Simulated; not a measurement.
# Lu2O8Cr2, PBE: a self-consistent calculation at fixed positions

Program: an electronic-structure code (development build), plane waves with its own PAW datasets. The cell matches entry 7222222 of the Crystallography Open Database, at 1.038 times its volume per atom.

## Input

Lengths are in Å, energies in eV and positions fractional. Keys for the starting density, mixing and convergence are left out.

```yaml
crystal:
  lattice:
    - [-3.552966, 3.552966, 3.133511]
    - [3.552966, -3.552966, 3.133511]
    - [3.552966, 3.552966, -3.133511]
  atoms:
    - { symbol: Lu, position: [0.0, 0.0, 0.0] }
    - { symbol: Lu, position: [0.75, 0.25, 0.5] }
    - { symbol: O, position: [0.511, 0.331, 0.18] }
    - { symbol: O, position: [0.081, 0.401, 0.32] }
    - { symbol: O, position: [0.151, 0.331, 0.82] }
    - { symbol: O, position: [0.081, 0.761, 0.68] }
    - { symbol: O, position: [0.239, 0.919, 0.32] }
    - { symbol: O, position: [0.669, 0.489, 0.82] }
    - { symbol: O, position: [0.599, 0.919, 0.68] }
    - { symbol: O, position: [0.669, 0.849, 0.18] }
    - { symbol: Cr, position: [0.5, 0.5, 0.0] }
    - { symbol: Cr, position: [0.25, 0.75, 0.5] }
kpoints:
  mp_grid: { grid: [4, 4, 4], shift: [0.0, 0.0, 0.0] }
magnetization:
  spin_polarized: false
scf:
  occupations: { method: fermi_dirac }
  lower_state_search: "off"
hamiltonian:
  pseudopotentials: { kind: paw }
  xc: pbe
basis:
  ecutwfc: 420
```

## Result

- Free energy: -40770.4918 eV per cell, -3397.5410 eV per atom (its zero depends on the PAW datasets)
- Energy extrapolated to zero smearing: -40770.3409 eV per cell
- Valence electrons: 126
- k-points at the start of the run: 13
- Spin: not polarised

Electrons near each atom are the smooth valence density's integral over a sphere (radii in Å: Lu 1.40, O 0.95, Cr 1.40). The spheres may overlap, only waves up to 11 Å⁻¹ are summed, and the values aren't ionic charges.

| Atom | Electrons |
|---|---|
| Lu 1 | 22.82 |
| Lu 2 | 22.82 |
| O 3 | 5.76 |
| O 4 | 5.76 |
| O 5 | 5.76 |
| O 6 | 5.76 |
| O 7 | 5.76 |
| O 8 | 5.76 |
| O 9 | 5.76 |
| O 10 | 5.76 |
| Cr 11 | 16.70 |
| Cr 12 | 16.70 |

Long-wave Fourier components of the smooth valence density, as its integral over the cell times exp(-iG·r), in electrons:

| h k l | d, Å | Re | Im |
|---|---|---|---|
| 0 1 0 | 4.700 | 7.26 | -7.26 |
| 0 1 -1 | 4.700 | 7.26 | 7.26 |
| 1 0 0 | 4.700 | 7.26 | 7.26 |
| 1 0 -1 | 4.700 | 7.26 | -7.26 |
| 1 -1 1 | 3.553 | 64.7 | 0.00 |
| 1 -1 -1 | 3.553 | 64.7 | 0.00 |
| 0 1 1 | 2.834 | 0.62 | 0.62 |
| 0 1 -2 | 2.834 | 0.62 | -0.62 |
| 1 0 1 | 2.834 | 0.62 | -0.62 |
| 1 0 -2 | 2.834 | 0.62 | 0.62 |
| 1 -2 0 | 2.834 | 0.62 | -0.62 |
| 1 -2 1 | 2.834 | 0.62 | 0.62 |
| 2 -1 0 | 2.834 | 0.62 | -0.62 |
| 2 -1 -1 | 2.834 | 0.62 | 0.62 |

This state isn't known to be the ground state.
